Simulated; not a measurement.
# CsSbO6, a composed functional: a self-consistent calculation at fixed positions

Program: an electronic-structure code (development build), plane waves with its own PAW datasets. The cell is a known structure type with other elements put in, then strained and with its atoms displaced. It was generated, and needn't be a real material.

## Input

Lengths are in Å, energies in eV and positions fractional. Keys for the starting density, mixing and convergence are left out.

```yaml
crystal:
  lattice:
    - [3.949891, 2.228115, 2.6755]
    - [-3.894559, 2.198834, 2.620351]
    - [0.002308, -4.384505, 2.612756]
  atoms:
    - { symbol: Cs, position: [0.483206, 0.495715, 0.487165] }
    - { symbol: Sb, position: [0.045345, 0.023893, 0.054515] }
    - { symbol: O, position: [0.200478, 0.292036, 0.91421] }
    - { symbol: O, position: [0.900303, 0.200258, 0.261591] }
    - { symbol: O, position: [0.317529, 0.894197, 0.181869] }
    - { symbol: O, position: [0.798404, 0.71387, 0.072897] }
    - { symbol: O, position: [0.096289, 0.774665, 0.691981] }
    - { symbol: O, position: [0.723643, 0.095292, 0.772486] }
kpoints:
  mp_grid: { grid: [2, 2, 2], shift: [0, 0, 0] }
magnetization:
  spin_polarized: false
scf:
  occupations: { method: fermi_dirac }
hamiltonian:
  pseudopotentials: { kind: paw }
  xc:
    exchange: pbe
    correlation: pbe
    exx: { coeff: 0.104, omega: 0.205 }
basis:
  ecutwfc: 420
```

## Result

The hybrid ran on the mesh above. Its free energy and density were then corrected to a 4×4×4 mesh, by adding the change that a PBE run showed between the two meshes.

- Free energy: -15541.0876 eV per cell, -1942.6359 eV per atom (its zero depends on the PAW datasets)
- Valence electrons: 60
- k-points at the start of the run: 8
- Spin: not polarised

Electrons near each atom are the smooth valence density's integral over a sphere (radii in Å: Cs 1.40, Sb 1.40, O 0.95). The spheres may overlap, only waves up to 11 Å⁻¹ are summed, and the values aren't ionic charges.

| Atom | Electrons |
|---|---|
| Cs 1 | 6.70 |
| Sb 2 | 15.47 |
| O 3 | 5.58 |
| O 4 | 5.77 |
| O 5 | 5.63 |
| O 6 | 5.39 |
| O 7 | 5.25 |
| O 8 | 5.23 |

Long-wave Fourier components of the smooth valence density, as its integral over the cell times exp(-iG·r), in electrons:

| h k l | d, Å | Re | Im |
|---|---|---|---|
| 1 0 0 | 5.186 | 14.4 | -3.51 |
| 0 1 0 | 5.104 | 14.3 | -1.47 |
| 0 0 1 | 5.040 | 15.4 | -4.11 |
| 1 -1 0 | 3.922 | 11.7 | 0.80 |
| 1 0 -1 | 3.849 | 13.5 | -0.54 |
| 0 1 -1 | 3.824 | 13.4 | 2.04 |
| 1 0 1 | 3.418 | 12.5 | -4.35 |
| 1 1 0 | 3.407 | 13.1 | -3.26 |
| 0 1 1 | 3.387 | 12.7 | -4.93 |
| 1 -1 1 | 3.100 | 11.0 | -3.28 |
| 1 -1 -1 | 3.090 | 10.3 | 2.03 |
| 1 1 -1 | 3.056 | 10.6 | -2.71 |
| 1 1 1 | 2.636 | -15.8 | -8.22 |
| 2 0 0 | 2.593 | -1.41 | -1.93 |

This state isn't known to be the ground state.
